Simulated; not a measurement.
# YbNi2Ge2, PBE: a self-consistent calculation at fixed positions

Program: an electronic-structure code (development build), plane waves with its own PAW datasets. The cell matches entry 1539038 of the Crystallography Open Database, at 0.970 times its volume per atom.

## Input

Lengths are in Å, energies in eV and positions fractional. Keys for the starting density, mixing and convergence are left out.

```yaml
crystal:
  lattice:
    - [-1.9799313, 1.9799313, 4.81646371]
    - [1.9799313, -1.9799313, 4.81646371]
    - [1.9799313, 1.9799313, -4.81646371]
  atoms:
    - { symbol: Yb, position: [0.0, 0.0, 0.0], spin: 1.0 }
    - { symbol: Ni, position: [0.75, 0.25, 0.5], spin: -2.0 }
    - { symbol: Ni, position: [0.25, 0.75, 0.5], spin: 2.0 }
    - { symbol: Ge, position: [0.375, 0.375, 0.0] }
    - { symbol: Ge, position: [0.625, 0.625, 0.0] }
kpoints:
  mp_grid: { grid: [5, 5, 6], shift: [0.0, 0.0, 0.5] }
magnetization:
  spin_polarized: true
scf:
  occupations: { method: gaussian, width: 0.02 }
hamiltonian:
  pseudopotentials: { kind: paw }
  xc: pbe
basis:
  ecutwfc: 420
```

## Result

- Free energy: -34067.1645 eV per cell, -6813.4329 eV per atom (its zero depends on the PAW datasets)
- Energy extrapolated to zero smearing: -34067.1639 eV per cell
- Valence electrons: 88
- k-points at the start of the run: 45
- Spin: collinear, with every site's spin moment under 0.01 μB

Electrons near each atom are the smooth valence density's integral over a sphere (radii in Å: Yb 1.40, Ni 1.38, Ge 1.40). The spheres may overlap, only waves up to 11 Å⁻¹ are summed, and the values aren't ionic charges.

| Atom | Electrons |
|---|---|
| Yb 1 | 22.17 |
| Ni 2 | 17.95 |
| Ni 3 | 17.95 |
| Ge 4 | 13.46 |
| Ge 5 | 13.46 |

Long-wave Fourier components of the smooth valence density, as its integral over the cell times exp(-iG·r), in electrons:

| h k l | d, Å | Re | Im |
|---|---|---|---|
| 1 1 -1 | 4.816 | -11.8 | 0.00 |
| 0 1 0 | 3.663 | 3.08 | 0.00 |
| 0 1 -1 | 3.663 | 3.08 | 0.00 |
| 1 0 0 | 3.663 | 3.08 | 0.00 |
| 1 0 -1 | 3.663 | 3.08 | 0.00 |
| 0 0 1 | 2.800 | 7.96 | 0.00 |
| 1 -1 0 | 2.800 | 7.95 | 0.00 |
| 1 2 -2 | 2.494 | 26.7 | 0.00 |
| 1 2 -1 | 2.494 | 26.7 | 0.00 |
| 2 1 -2 | 2.494 | 26.7 | 0.00 |
| 2 1 -1 | 2.494 | 26.7 | 0.00 |
| 0 2 -1 | 2.421 | 38.3 | 0.00 |
| 1 1 0 | 2.421 | 38.3 | 0.00 |
| 1 1 -2 | 2.421 | 38.3 | 0.00 |

This state isn't known to be the ground state.
